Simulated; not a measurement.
# F6Rb2KCr, a composed functional: a self-consistent calculation at fixed positions

Program: an electronic-structure code (development build), plane waves with its own PAW datasets. The cell is strained, with displaced atoms. It was generated, and needn't be a real material.

## Input

Lengths are in Å, energies in eV and positions fractional. Keys for the starting density, mixing and convergence are left out.

```yaml
crystal:
  lattice:
    - [0.079381, 4.410694, 4.334925]
    - [4.589435, -0.10577, 4.520076]
    - [4.449336, 4.455746, 0.034329]
  atoms:
    - { symbol: F, position: [0.825886, 0.217394, 0.212494] }
    - { symbol: F, position: [0.208395, 0.780394, 0.238474] }
    - { symbol: F, position: [0.239202, 0.780104, 0.811608] }
    - { symbol: F, position: [0.793722, 0.210216, 0.795912] }
    - { symbol: F, position: [0.208496, 0.196145, 0.773708] }
    - { symbol: F, position: [0.796762, 0.774424, 0.202887] }
    - { symbol: Rb, position: [0.252749, 0.257324, 0.266297] }
    - { symbol: Rb, position: [0.734417, 0.722236, 0.764356] }
    - { symbol: K, position: [0.48831, 0.492259, 0.519366] }
    - { symbol: Cr, position: [0.01309, 0.980198, 0.030248] }
kpoints:
  mp_grid: { grid: [4, 4, 4], shift: [0.5, 0.0, 0.0] }
magnetization:
  spin_polarized: false
scf:
  occupations: { method: fermi_dirac }
  lower_state_search: "off"
hamiltonian:
  pseudopotentials: { kind: paw }
  xc:
    exchange: { pbe: { weight: 1.0, kappa: 0.544, mu: 0.2578 } }
    correlation: pbe
basis:
  ecutwfc: 420
```

## Result

- Free energy: -16356.5546 eV per cell, -1635.6555 eV per atom (its zero depends on the PAW datasets)
- Energy extrapolated to zero smearing: -16356.3500 eV per cell
- Valence electrons: 83
- k-points at the start of the run: 32
- Spin: not polarised

Electrons near each atom are the smooth valence density's integral over a sphere (radii in Å: F 0.96, Rb 1.40, K 1.40, Cr 1.40). The spheres may overlap, only waves up to 11 Å⁻¹ are summed, and the values aren't ionic charges.

| Atom | Electrons |
|---|---|
| F 1 | 6.71 |
| F 2 | 6.74 |
| F 3 | 6.72 |
| F 4 | 6.68 |
| F 5 | 6.73 |
| F 6 | 6.71 |
| Rb 7 | 7.43 |
| Rb 8 | 7.44 |
| K 9 | 7.89 |
| Cr 10 | 14.72 |

Long-wave Fourier components of the smooth valence density, as its integral over the cell times exp(-iG·r), in electrons:

| h k l | d, Å | Re | Im |
|---|---|---|---|
| 0 1 0 | 5.314 | 11.8 | 1.37 |
| 1 1 1 | 5.149 | 16.6 | -2.14 |
| 0 0 1 | 5.096 | 13.6 | -1.63 |
| 1 0 0 | 5.026 | 14.4 | -2.23 |
| 1 0 1 | 4.484 | 18.9 | -4.13 |
| 0 1 1 | 4.475 | 20.0 | 1.05 |
| 1 1 0 | 4.404 | 20.1 | -3.00 |
| 1 2 1 | 3.219 | 15.6 | 0.41 |
| 0 1 -1 | 3.196 | 13.9 | 4.62 |
| 1 -1 0 | 3.187 | 14.9 | -0.77 |
| 1 1 2 | 3.148 | 14.6 | 3.25 |
| 2 1 1 | 3.091 | 13.6 | -6.86 |
| 1 0 -1 | 3.065 | 14.9 | 6.40 |
| 0 2 1 | 2.751 | 4.30 | 1.66 |

This state isn't known to be the ground state.
